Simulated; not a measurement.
# Sm3ScGa4Pd12, PBE: a self-consistent calculation at fixed positions

Program: an electronic-structure code (development build), plane waves with its own PAW datasets. The cell is a crystal's, with a point defect. It was generated, and needn't be a real material.

## Input

Lengths are in Å, energies in eV and positions fractional. Keys for the starting density, mixing and convergence are left out.

```yaml
crystal:
  lattice:
    - [4.248852, 4.301555, -4.2773]
    - [-4.219495, 4.303918, 4.309019]
    - [4.384156, 0.030538, 4.443142]
  atoms:
    - { symbol: Sm, position: [0.999696, 0.993887, 0.000907] }
    - { symbol: Sc, position: [0.5007, 0.497632, 0.995145] }
    - { symbol: Sm, position: [0.748246, 0.251528, 0.494764] }
    - { symbol: Sm, position: [0.255355, 0.746538, 0.500791] }
    - { symbol: Ga, position: [0.248905, 0.248795, 0.508816] }
    - { symbol: Ga, position: [0.748475, 0.751602, 0.504816] }
    - { symbol: Ga, position: [0.504785, 0.002195, 0.001169] }
    - { symbol: Ga, position: [0.001272, 0.500268, 0.009117] }
    - { symbol: Pd, position: [0.372203, 0.127266, 0.750482] }
    - { symbol: Pd, position: [0.876655, 0.626435, 0.7465] }
    - { symbol: Pd, position: [0.124132, 0.369926, 0.252356] }
    - { symbol: Pd, position: [0.62623, 0.877129, 0.248775] }
    - { symbol: Pd, position: [0.00452, 0.007585, 0.504596] }
    - { symbol: Pd, position: [0.497715, 0.499289, 0.504395] }
    - { symbol: Pd, position: [0.749548, 0.249421, 0.996729] }
    - { symbol: Pd, position: [0.244743, 0.752359, 0.997702] }
    - { symbol: Pd, position: [0.369923, 0.122617, 0.252501] }
    - { symbol: Pd, position: [0.871681, 0.624487, 0.236259] }
    - { symbol: Pd, position: [0.12605, 0.3763, 0.751326] }
    - { symbol: Pd, position: [0.623931, 0.875829, 0.746702] }
kpoints:
  mp_grid: { grid: [3, 3, 3], shift: [0.5, 0.0, 0.5] }
magnetization:
  spin_polarized: false
scf:
  occupations: { method: fermi_dirac, width: 0.0551 }
  lower_state_search: "off"
hamiltonian:
  pseudopotentials: { kind: paw }
  xc: pbe
basis:
  ecutwfc: 420
```

## Result

- Free energy: -125659.0887 eV per cell, -6282.9544 eV per atom (its zero depends on the PAW datasets)
- Energy extrapolated to zero smearing: -125658.6616 eV per cell
- Valence electrons: 327
- k-points at the start of the run: 14
- Spin: not polarised

Electrons near each atom are the smooth valence density's integral over a sphere (radii in Å: Sm 1.40, Sc 1.40, Ga 1.40, Pd 1.40). The spheres may overlap, only waves up to 11 Å⁻¹ are summed, and the values aren't ionic charges.

| Atom | Electrons |
|---|---|
| Sm 1 | 13.78 |
| Sc 2 | 9.35 |
| Sm 3 | 13.76 |
| Sm 4 | 13.77 |
| Ga 5 | 14.51 |
| Ga 6 | 14.12 |
| Ga 7 | 14.19 |
| Ga 8 | 14.31 |
| Pd 9 | 17.81 |
| Pd 10 | 17.74 |
| Pd 11 | 17.77 |
| Pd 12 | 17.78 |
| Pd 13 | 17.82 |
| Pd 14 | 17.77 |
| Pd 15 | 17.80 |
| Pd 16 | 17.76 |
| Pd 17 | 17.67 |
| Pd 18 | 17.73 |
| Pd 19 | 17.72 |
| Pd 20 | 17.75 |

Long-wave Fourier components of the smooth valence density, as its integral over the cell times exp(-iG·r), in electrons:

| h k l | d, Å | Re | Im |
|---|---|---|---|
| 0 1 0 | 7.005 | 4.91 | -1.03 |
| 1 0 0 | 7.004 | 4.59 | -0.81 |
| 0 0 1 | 6.241 | -3.59 | 1.61 |
| 1 -1 0 | 6.029 | -2.89 | 0.00 |
| 0 1 1 | 4.697 | 2.78 | 1.23 |
| 1 0 1 | 4.660 | 6.55 | 0.80 |
| 1 0 -1 | 4.659 | 4.39 | 2.62 |
| 0 1 -1 | 4.623 | 3.59 | 2.17 |
| 1 -1 -1 | 4.366 | -58.3 | -4.98 |
| 1 -1 1 | 4.307 | -58.0 | -1.19 |
| 1 1 0 | 4.303 | -58.1 | -0.45 |
| 1 -2 0 | 3.642 | 2.97 | 1.30 |
| 2 -1 0 | 3.641 | 2.67 | -2.13 |
| 1 1 1 | 3.559 | -4.80 | 3.14 |

This state isn't known to be the ground state.
